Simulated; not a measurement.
# Br2Ce2O2, PBE: a self-consistent calculation at fixed positions

Program: an electronic-structure code (development build), plane waves with its own PAW datasets. The cell is a known structure type with other elements put in, at an estimated volume. It was generated, and needn't be a real material.

## Input

Lengths are in Å, energies in eV and positions fractional. Keys for the starting density, mixing and convergence are left out.

```yaml
crystal:
  lattice:
    - [4.195005, 0.0, 0.0]
    - [0.0, 4.195005, 0.0]
    - [0.0, 0.0, 7.03561]
  atoms:
    - { symbol: Br, position: [0.25, 0.25, 0.6299] }
    - { symbol: Br, position: [0.75, 0.75, 0.3701] }
    - { symbol: Ce, position: [0.25, 0.25, 0.17482] }
    - { symbol: Ce, position: [0.75, 0.75, 0.82518] }
    - { symbol: O, position: [0.25, 0.75, 0.0] }
    - { symbol: O, position: [0.75, 0.25, 0.0] }
kpoints:
  mp_grid: { grid: [4, 4, 3], shift: [0.5, 0.5, 0.0] }
magnetization:
  spin_polarized: false
scf:
  occupations: { method: fermi_dirac }
  lower_state_search: "off"
hamiltonian:
  pseudopotentials: { kind: paw }
  xc: pbe
total_charge: -1
basis:
  ecutwfc: 420
```

## Result

- Free energy: -19851.9321 eV per cell, -3308.6553 eV per atom (its zero depends on the PAW datasets)
- Energy extrapolated to zero smearing: -19851.6073 eV per cell
- Valence electrons: 51
- k-points at the start of the run: 6
- Spin: not polarised

Electrons near each atom are the smooth valence density's integral over a sphere (radii in Å: Br 1.40, Ce 1.40, O 0.95). The spheres may overlap, only waves up to 11 Å⁻¹ are summed, and the values aren't ionic charges.

| Atom | Electrons |
|---|---|
| Br 1 | 6.22 |
| Br 2 | 6.22 |
| Ce 3 | 9.48 |
| Ce 4 | 9.48 |
| O 5 | 5.69 |
| O 6 | 5.69 |

Long-wave Fourier components of the smooth valence density, as its integral over the cell times exp(-iG·r), in electrons:

| h k l | d, Å | Re | Im |
|---|---|---|---|
| 0 0 1 | 7.036 | 12.3 | 0.00 |
| 0 1 1 | 3.603 | -5.24 | 0.00 |
| 0 1 -1 | 3.603 | 5.24 | 0.00 |
| 1 0 1 | 3.603 | -5.24 | 0.00 |
| 1 0 -1 | 3.603 | 5.24 | 0.00 |
| 0 0 2 | 3.518 | 2.53 | 0.00 |
| 1 1 0 | 2.966 | -5.74 | 0.00 |
| 1 -1 0 | 2.966 | 5.74 | 0.00 |
| 1 1 1 | 2.733 | 8.20 | 0.00 |
| 1 1 -1 | 2.733 | 8.20 | 0.00 |
| 1 -1 1 | 2.733 | -8.20 | 0.00 |
| 1 -1 -1 | 2.733 | -8.20 | 0.00 |
| 0 1 2 | 2.696 | -10.9 | 0.00 |
| 0 1 -2 | 2.696 | 10.9 | 0.00 |

This state isn't known to be the ground state.
